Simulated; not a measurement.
# Pt4In2Sr4, r2SCAN +U: a self-consistent calculation at fixed positions

Program: an electronic-structure code (development build), plane waves with its own PAW datasets. The cell matches entry 7222640 of the Crystallography Open Database, at 1.034 times its volume per atom.

## Input

Lengths are in Å, energies in eV and positions fractional. Keys for the starting density, mixing and convergence are left out.

```yaml
crystal:
  lattice:
    - [5.191025, 3.028267, 0.0]
    - [5.191025, -3.028267, 0.0]
    - [1.912773, 0.0, -8.174419]
  atoms:
    - { symbol: Pt, position: [0.27382, 0.99836, 0.99744] }
    - { symbol: Pt, position: [0.00164, 0.72618, 0.50256] }
    - { symbol: Pt, position: [0.72618, 0.00164, 0.00256] }
    - { symbol: Pt, position: [0.99836, 0.27382, 0.49744] }
    - { symbol: In, position: [0.1312, 0.8688, 0.75] }
    - { symbol: In, position: [0.8688, 0.1312, 0.25] }
    - { symbol: Sr, position: [0.49302, 0.21062, 0.64778] }
    - { symbol: Sr, position: [0.78938, 0.50698, 0.85222] }
    - { symbol: Sr, position: [0.50698, 0.78938, 0.35222] }
    - { symbol: Sr, position: [0.21062, 0.49302, 0.14778] }
kpoints:
  mp_grid: { grid: [4, 4, 3], shift: [0.0, 0.0, 0.5] }
magnetization:
  spin_polarized: false
scf:
  occupations: { method: fermi_dirac }
  lower_state_search: "off"
hamiltonian:
  pseudopotentials: { kind: paw }
  xc: r2scan
  hubbard:
    projectors: all-electron-ortho-atomic
    sites: [{ species: Pt, l: d, u_eff: 3.92 }]
basis:
  ecutwfc: 500
```

## Result

- Free energy: -75596.1997 eV per cell, -7559.6200 eV per atom (its zero depends on the PAW datasets)
- Energy extrapolated to zero smearing: -75596.1330 eV per cell
- Valence electrons: 138
- k-points at the start of the run: 17
- Spin: not polarised

Electrons near each atom are the smooth valence density's integral over a sphere (radii in Å: Pt 1.40, In 1.40, Sr 1.40). The spheres may overlap, only waves up to 11 Å⁻¹ are summed, and the values aren't ionic charges.

| Atom | Electrons |
|---|---|
| Pt 1 | 17.07 |
| Pt 2 | 17.07 |
| Pt 3 | 17.07 |
| Pt 4 | 17.07 |
| In 5 | 11.55 |
| In 6 | 11.55 |
| Sr 7 | 8.03 |
| Sr 8 | 8.03 |
| Sr 9 | 8.03 |
| Sr 10 | 8.03 |

Eigenvalues of the Hubbard occupation matrices (for one spin):

- Pt 1 5d: 0.90 0.94 0.95 0.97 0.97
- Pt 2 5d: 0.90 0.94 0.95 0.97 0.97
- Pt 3 5d: 0.90 0.94 0.95 0.97 0.97
- Pt 4 5d: 0.90 0.94 0.95 0.97 0.97

Long-wave Fourier components of the smooth valence density, as its integral over the cell times exp(-iG·r), in electrons:

| h k l | d, Å | Re | Im |
|---|---|---|---|
| 0 1 0 | 5.195 | 29.4 | 0.00 |
| 1 0 0 | 5.195 | 29.4 | 0.00 |
| 1 1 0 | 5.054 | 4.24 | 0.00 |
| 0 1 1 | 4.638 | 18.2 | 0.00 |
| 1 0 1 | 4.638 | -18.2 | 0.00 |
| 0 1 -1 | 4.169 | 27.8 | 0.00 |
| 1 0 -1 | 4.169 | -27.8 | 0.00 |
| 0 0 2 | 4.087 | 28.9 | 0.00 |
| 1 1 2 | 3.605 | -0.51 | 0.00 |
| 0 1 2 | 3.412 | 2.08 | 0.00 |
| 1 0 2 | 3.412 | 2.08 | 0.00 |
| 1 0 -2 | 3.044 | 19.1 | 0.00 |
| 0 1 -2 | 3.044 | 19.1 | 0.00 |
| 1 -1 0 | 3.028 | -12.1 | 0.00 |

This state isn't known to be the ground state.
